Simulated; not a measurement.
# Au6In2, a composed functional: a self-consistent calculation at fixed positions

Program: an electronic-structure code (development build), plane waves with its own PAW datasets. The cell is strained, with displaced atoms. It was generated, and needn't be a real material.

## Input

Lengths are in Å, energies in eV and positions fractional. Keys for the starting density, mixing and convergence are left out.

```yaml
crystal:
  lattice:
    - [5.834972, -0.021996, -0.008566]
    - [-0.017803, 4.69575, -0.053407]
    - [-0.007549, -0.058156, 5.008378]
  atoms:
    - { symbol: Au, position: [0.962261, 0.500254, 0.687622] }
    - { symbol: Au, position: [0.493712, 0.0183, 0.311208] }
    - { symbol: In, position: [0.987156, 0.003943, 0.341275] }
    - { symbol: In, position: [0.474082, 0.511514, 0.65377] }
    - { symbol: Au, position: [0.287426, 0.991396, 0.834444] }
    - { symbol: Au, position: [0.768715, 0.003938, 0.850305] }
    - { symbol: Au, position: [0.750922, 0.499284, 0.168276] }
    - { symbol: Au, position: [0.240743, 0.520563, 0.147554] }
kpoints:
  mp_grid: { grid: [2, 2, 2], shift: [0, 0, 0] }
magnetization:
  spin_polarized: false
scf:
  occupations: { method: fermi_dirac }
hamiltonian:
  pseudopotentials: { kind: paw }
  xc: { preset: r2scan0, exx: 0.391 }
basis:
  ecutwfc: 500
```

## Result

The hybrid ran on the mesh above. Its free energy and density were then corrected to a 3×4×4 mesh, by adding the change that an r2SCAN run showed between the two meshes.

- Free energy: -90177.0967 eV per cell, -11272.1371 eV per atom (its zero depends on the PAW datasets)
- Valence electrons: 140
- k-points at the start of the run: 8
- Spin: not polarised

Electrons near each atom are the smooth valence density's integral over a sphere (radii in Å: Au 1.40, In 1.40). The spheres may overlap, only waves up to 11 Å⁻¹ are summed, and the values aren't ionic charges.

| Atom | Electrons |
|---|---|
| Au 1 | 18.04 |
| Au 2 | 18.03 |
| In 3 | 11.50 |
| In 4 | 11.54 |
| Au 5 | 18.05 |
| Au 6 | 18.05 |
| Au 7 | 18.04 |
| Au 8 | 18.01 |

Long-wave Fourier components of the smooth valence density, as its integral over the cell times exp(-iG·r), in electrons:

| h k l | d, Å | Re | Im |
|---|---|---|---|
| 1 0 0 | 5.835 | -1.20 | 2.71 |
| 0 0 1 | 5.007 | 11.1 | -0.23 |
| 0 1 0 | 4.695 | 0.02 | 1.11 |
| 1 0 -1 | 3.806 | 0.29 | -9.25 |
| 1 0 1 | 3.794 | -0.12 | 7.61 |
| 1 -1 0 | 3.671 | -14.8 | -2.09 |
| 1 1 0 | 3.644 | -8.91 | -0.82 |
| 0 1 -1 | 3.465 | 1.58 | -4.09 |
| 0 1 1 | 3.386 | -0.70 | 6.97 |
| 1 -1 1 | 2.984 | -2.55 | 2.47 |
| 1 1 -1 | 2.975 | -2.02 | 3.35 |
| 1 -1 -1 | 2.938 | -1.27 | 2.85 |
| 1 1 1 | 2.919 | 3.64 | 1.38 |
| 2 0 0 | 2.917 | -8.39 | 16.4 |

This state isn't known to be the ground state.
